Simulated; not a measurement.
# SnTiCoP2O, a composed functional: a self-consistent calculation at fixed positions

Program: an electronic-structure code (development build), plane waves with its own PAW datasets. The cell is a stack of two films. It was generated, and needn't be a real material.

## Input

Lengths are in Å, energies in eV and positions fractional. Keys for the starting density, mixing and convergence are left out.

```yaml
crystal:
  lattice:
    - [3.928804, -0.030593, -0.019893]
    - [-1.937907, -3.312648, 0.075112]
    - [-0.035957, -0.136004, 6.678589]
  atoms:
    - { symbol: Sn, position: [0.123967, 0.108517, 0.207114] }
    - { symbol: Ti, position: [0.466965, 0.748258, 0.084563] }
    - { symbol: Co, position: [0.448706, 0.71149, 0.47704] }
    - { symbol: P, position: [0.912432, 0.157522, 0.839366] }
    - { symbol: P, position: [0.227646, 0.819747, 0.680209] }
    - { symbol: O, position: [0.529154, 0.460103, 0.757778] }
kpoints:
  mp_grid: { grid: [5, 5, 3], shift: [0.0, 0.0, 0.0] }
magnetization:
  spin_polarized: false
scf:
  occupations: { method: tetrahedron }
  lower_state_search: "off"
hamiltonian:
  pseudopotentials: { kind: paw }
  xc: { exchange: r2scan, correlation: pbesol }
basis:
  ecutwfc: 500
```

## Result

- Free energy: -15775.7683 eV per cell, -2629.2947 eV per atom (its zero depends on the PAW datasets)
- Valence electrons: 59
- k-points at the start of the run: 38
- Spin: not polarised

Electrons near each atom are the smooth valence density's integral over a sphere (radii in Å: Sn 1.40, Ti 1.40, Co 1.39, P 1.39, O 0.95). The spheres may overlap, only waves up to 11 Å⁻¹ are summed, and the values aren't ionic charges.

| Atom | Electrons |
|---|---|
| Sn 1 | 12.85 |
| Ti 2 | 11.57 |
| Co 3 | 17.17 |
| P 4 | 4.78 |
| P 5 | 5.64 |
| O 6 | 5.64 |

Long-wave Fourier components of the smooth valence density, as its integral over the cell times exp(-iG·r), in electrons:

| h k l | d, Å | Re | Im |
|---|---|---|---|
| 0 0 1 | 6.674 | -2.58 | -6.87 |
| 1 0 0 | 3.406 | -16.6 | -12.4 |
| 1 -1 0 | 3.359 | 8.61 | 19.3 |
| 0 0 2 | 3.337 | 1.96 | -7.00 |
| 0 1 0 | 3.326 | 1.17 | 14.2 |
| 1 0 1 | 3.048 | 0.76 | -0.55 |
| 1 -1 -1 | 3.037 | -2.95 | -0.92 |
| 0 1 1 | 3.025 | 6.05 | -17.2 |
| 1 0 -1 | 3.021 | 14.7 | 5.63 |
| 1 -1 1 | 2.965 | 8.86 | -9.45 |
| 0 1 -1 | 2.930 | 3.17 | -0.25 |
| 0 1 2 | 2.404 | -2.25 | 14.0 |
| 1 -1 -2 | 2.403 | -10.8 | 17.2 |
| 1 0 2 | 2.397 | -17.3 | -0.38 |

This state isn't known to be the ground state.
